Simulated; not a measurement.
# Ba2Co2S4, r2SCAN +U: a self-consistent calculation at fixed positions

Program: an electronic-structure code (development build), plane waves with its own PAW datasets. The cell matches entry 1005029 of the Crystallography Open Database, at 1.030 times its volume per atom.

## Input

Lengths are in Å, energies in eV and positions fractional. Keys for the starting density, mixing and convergence are left out.

```yaml
crystal:
  lattice:
    - [4.61288445, 0.0, 0.0]
    - [0.0, 4.61288445, 0.0]
    - [0.0, 0.0, 9.02986269]
  atoms:
    - { symbol: Ba, position: [0.25, 0.25, 0.6975] }
    - { symbol: Ba, position: [0.75, 0.75, 0.3025] }
    - { symbol: Co, position: [0.25, 0.25, 0.0933], spin: 3.0 }
    - { symbol: Co, position: [0.75, 0.75, 0.9067], spin: -3.0 }
    - { symbol: S, position: [0.25, 0.25, 0.3488] }
    - { symbol: S, position: [0.75, 0.75, 0.6512] }
    - { symbol: S, position: [0.75, 0.25, 0.0] }
    - { symbol: S, position: [0.25, 0.75, 0.0] }
kpoints:
  mp_grid: { grid: [4, 4, 2], shift: [0.5, 0.5, 0.0] }
magnetization:
  spin_polarized: true
scf:
  occupations: { method: fermi_dirac }
hamiltonian:
  pseudopotentials: { kind: paw }
  xc: r2scan
  hubbard:
    projectors: all-electron-ortho-atomic
    sites: [{ species: Co, l: d, u_eff: 3.62 }]
basis:
  ecutwfc: 500
```

## Result

- Free energy: -25824.6388 eV per cell, -3228.0799 eV per atom (its zero depends on the PAW datasets)
- Energy extrapolated to zero smearing: -25824.6386 eV per cell
- Valence electrons: 78
- k-points at the start of the run: 16 (the crystal's symmetry wasn't imposed)
- Spin: collinear
- Total spin moment of the cell: about 0.0 μB

Electrons near each atom are the smooth valence density's integral over a sphere (radii in Å: Ba 1.40, Co 1.39, S 1.32). The spheres may overlap, only waves up to 11 Å⁻¹ are summed, and the values aren't ionic charges. The spin moments are the program's own, from other spheres that don't overlap.

| Atom | Electrons | Spin moment, μB |
|---|---|---|
| Ba 1 | 7.32 | 0.01 |
| Ba 2 | 7.32 | -0.01 |
| Co 3 | 16.27 | 2.57 |
| Co 4 | 16.27 | -2.57 |
| S 5 | 5.40 | 0.03 |
| S 6 | 5.40 | -0.03 |
| S 7 | 5.51 | 0.00 |
| S 8 | 5.51 | 0.00 |

Long-wave Fourier components of the smooth valence density, as its integral over the cell times exp(-iG·r), in electrons:

| h k l | d, Å | Re | Im |
|---|---|---|---|
| 0 0 1 | 9.030 | 26.1 | 0.00 |
| 0 0 2 | 4.515 | 7.75 | 0.00 |
| 0 1 1 | 4.108 | -12.2 | 0.00 |
| 0 1 -1 | 4.108 | 12.2 | 0.00 |
| 1 0 1 | 4.108 | -12.2 | 0.00 |
| 1 0 -1 | 4.108 | 12.2 | 0.00 |
| 1 1 0 | 3.262 | -33.7 | 0.00 |
| 1 -1 0 | 3.262 | 33.7 | 0.00 |
| 0 1 2 | 3.227 | -22.7 | 0.00 |
| 0 1 -2 | 3.227 | 22.7 | 0.00 |
| 1 0 2 | 3.227 | -22.7 | 0.00 |
| 1 0 -2 | 3.227 | 22.7 | 0.00 |
| 1 1 1 | 3.068 | -9.77 | 0.02 |
| 1 1 -1 | 3.068 | -9.77 | -0.02 |

This state isn't known to be the ground state.
